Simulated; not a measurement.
# Th2S2O2, PBEsol: a self-consistent calculation at fixed positions

Program: an electronic-structure code (development build), plane waves with its own PAW datasets. The cell is strained, with displaced atoms. It was generated, and needn't be a real material.

## Input

Lengths are in Å, energies in eV and positions fractional. Keys for the starting density, mixing and convergence are left out.

```yaml
crystal:
  lattice:
    - [4.039306, -0.005756, -0.002219]
    - [-0.005756, 4.036421, -0.001609]
    - [-0.003783, -0.002743, 6.874288]
  atoms:
    - { symbol: Th, position: [0.285247, 0.249149, 0.203093] }
    - { symbol: Th, position: [0.720566, 0.787126, 0.803564] }
    - { symbol: S, position: [0.213278, 0.281265, 0.648425] }
    - { symbol: S, position: [0.719206, 0.736177, 0.368732] }
    - { symbol: O, position: [0.8495, 0.2281, 0.02378] }
    - { symbol: O, position: [0.282074, 0.768862, 0.015121] }
kpoints:
  mp_grid: { grid: [5, 5, 3], shift: [0.5, 0.5, 0.5] }
magnetization:
  spin_polarized: false
scf:
  occupations: { method: fermi_dirac }
  lower_state_search: "off"
hamiltonian:
  pseudopotentials: { kind: paw }
  xc: pbesol
total_charge: -2
basis:
  ecutwfc: 420
```

## Result

- Free energy: -28988.5332 eV per cell, -4831.4222 eV per atom (its zero depends on the PAW datasets)
- Energy extrapolated to zero smearing: -28988.4503 eV per cell
- Valence electrons: 50
- k-points at the start of the run: 38
- Spin: not polarised

Electrons near each atom are the smooth valence density's integral over a sphere (radii in Å: Th 1.40, S 1.32, O 0.95). The spheres may overlap, only waves up to 11 Å⁻¹ are summed, and the values aren't ionic charges.

| Atom | Electrons |
|---|---|
| Th 1 | 8.92 |
| Th 2 | 8.82 |
| S 3 | 5.49 |
| S 4 | 5.52 |
| O 5 | 5.79 |
| O 6 | 5.77 |

Long-wave Fourier components of the smooth valence density, as its integral over the cell times exp(-iG·r), in electrons:

| h k l | d, Å | Re | Im |
|---|---|---|---|
| 0 0 1 | 6.874 | 10.5 | -1.14 |
| 1 0 0 | 4.039 | -0.44 | -0.83 |
| 0 1 0 | 4.036 | 1.70 | -0.14 |
| 1 0 -1 | 3.484 | 5.49 | -1.89 |
| 0 1 -1 | 3.482 | 6.95 | -0.78 |
| 1 0 1 | 3.481 | -3.10 | -0.02 |
| 0 1 1 | 3.479 | -2.46 | 0.48 |
| 0 0 2 | 3.437 | -0.02 | -1.85 |
| 1 -1 0 | 2.859 | 3.72 | 5.30 |
| 1 1 0 | 2.851 | -3.61 | -3.26 |
| 1 -1 -1 | 2.640 | -5.98 | 2.13 |
| 1 -1 1 | 2.640 | -9.56 | 3.29 |
| 1 1 -1 | 2.635 | 8.48 | -1.45 |
| 1 1 1 | 2.632 | 7.88 | -3.62 |

This state isn't known to be the ground state.
